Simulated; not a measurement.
# Ta2Y2Cd2Se6, PBE: a self-consistent calculation at fixed positions

Program: an electronic-structure code (development build), plane waves with its own PAW datasets. The cell is a known structure type with other elements put in, then strained and with its atoms displaced. It was generated, and needn't be a real material.

## Input

Lengths are in Å, energies in eV and positions fractional. Keys for the starting density, mixing and convergence are left out.

```yaml
crystal:
  lattice:
    - [3.957399, -0.03474, -0.010115]
    - [2.043527, -7.334505, 0.045475]
    - [0.026402, 0.070685, -10.452202]
  atoms:
    - { symbol: Ta, position: [0.7213, 0.538734, 0.750374] }
    - { symbol: Ta, position: [0.311006, 0.475412, 0.25084] }
    - { symbol: "Y", position: [0.988092, 0.982608, 0.993922] }
    - { symbol: "Y", position: [0.021505, 0.989835, 0.488781] }
    - { symbol: Cd, position: [0.489135, 0.082526, 0.746372] }
    - { symbol: Cd, position: [0.551099, 0.94047, 0.239731] }
    - { symbol: Se, position: [0.360638, 0.23477, 0.944668] }
    - { symbol: Se, position: [0.634595, 0.758608, 0.430673] }
    - { symbol: Se, position: [0.615455, 0.759678, 0.042125] }
    - { symbol: Se, position: [0.356236, 0.246128, 0.537182] }
    - { symbol: Se, position: [0.047214, 0.867061, 0.768778] }
    - { symbol: Se, position: [0.943612, 0.106078, 0.246785] }
kpoints:
  mp_grid: { grid: [5, 3, 2], shift: [0.0, 0.5, 0.0] }
magnetization:
  spin_polarized: false
scf:
  occupations: { method: fermi_dirac }
  lower_state_search: "off"
hamiltonian:
  pseudopotentials: { kind: paw }
  xc: pbe
basis:
  ecutwfc: 420
```

## Result

- Free energy: -76880.3746 eV per cell, -6406.6979 eV per atom (its zero depends on the PAW datasets)
- Energy extrapolated to zero smearing: -76880.0854 eV per cell
- Valence electrons: 184
- k-points at the start of the run: 16
- Spin: not polarised

Electrons near each atom are the smooth valence density's integral over a sphere (radii in Å: Ta 1.40, Y 1.40, Cd 1.40, Se 1.40). The spheres may overlap, only waves up to 11 Å⁻¹ are summed, and the values aren't ionic charges.

| Atom | Electrons |
|---|---|
| Ta 1 | 10.60 |
| Ta 2 | 10.57 |
| Y 3 | 9.25 |
| Y 4 | 9.08 |
| Cd 5 | 19.13 |
| Cd 6 | 19.38 |
| Se 7 | 15.19 |
| Se 8 | 15.21 |
| Se 9 | 15.23 |
| Se 10 | 15.10 |
| Se 11 | 15.32 |
| Se 12 | 15.50 |

Long-wave Fourier components of the smooth valence density, as its integral over the cell times exp(-iG·r), in electrons:

| h k l | d, Å | Re | Im |
|---|---|---|---|
| 0 0 1 | 10.451 | 3.34 | -2.11 |
| 0 1 0 | 7.316 | 54.9 | 2.03 |
| 0 1 -1 | 6.032 | -6.49 | 6.41 |
| 0 1 1 | 5.955 | 12.9 | 0.58 |
| 0 0 2 | 5.226 | -21.0 | 7.93 |
| 0 1 -2 | 4.280 | -10.2 | -2.09 |
| 0 1 2 | 4.225 | -16.8 | 0.60 |
| 1 1 0 | 3.837 | -31.0 | 6.94 |
| 1 0 0 | 3.803 | -30.8 | 2.80 |
| 0 2 0 | 3.658 | -0.94 | -1.62 |
| 1 1 1 | 3.603 | -10.4 | -1.71 |
| 1 1 -1 | 3.600 | 12.6 | 1.61 |
| 1 0 1 | 3.583 | 9.64 | 3.46 |
| 1 0 -1 | 3.564 | -10.3 | -0.61 |

This state isn't known to be the ground state.
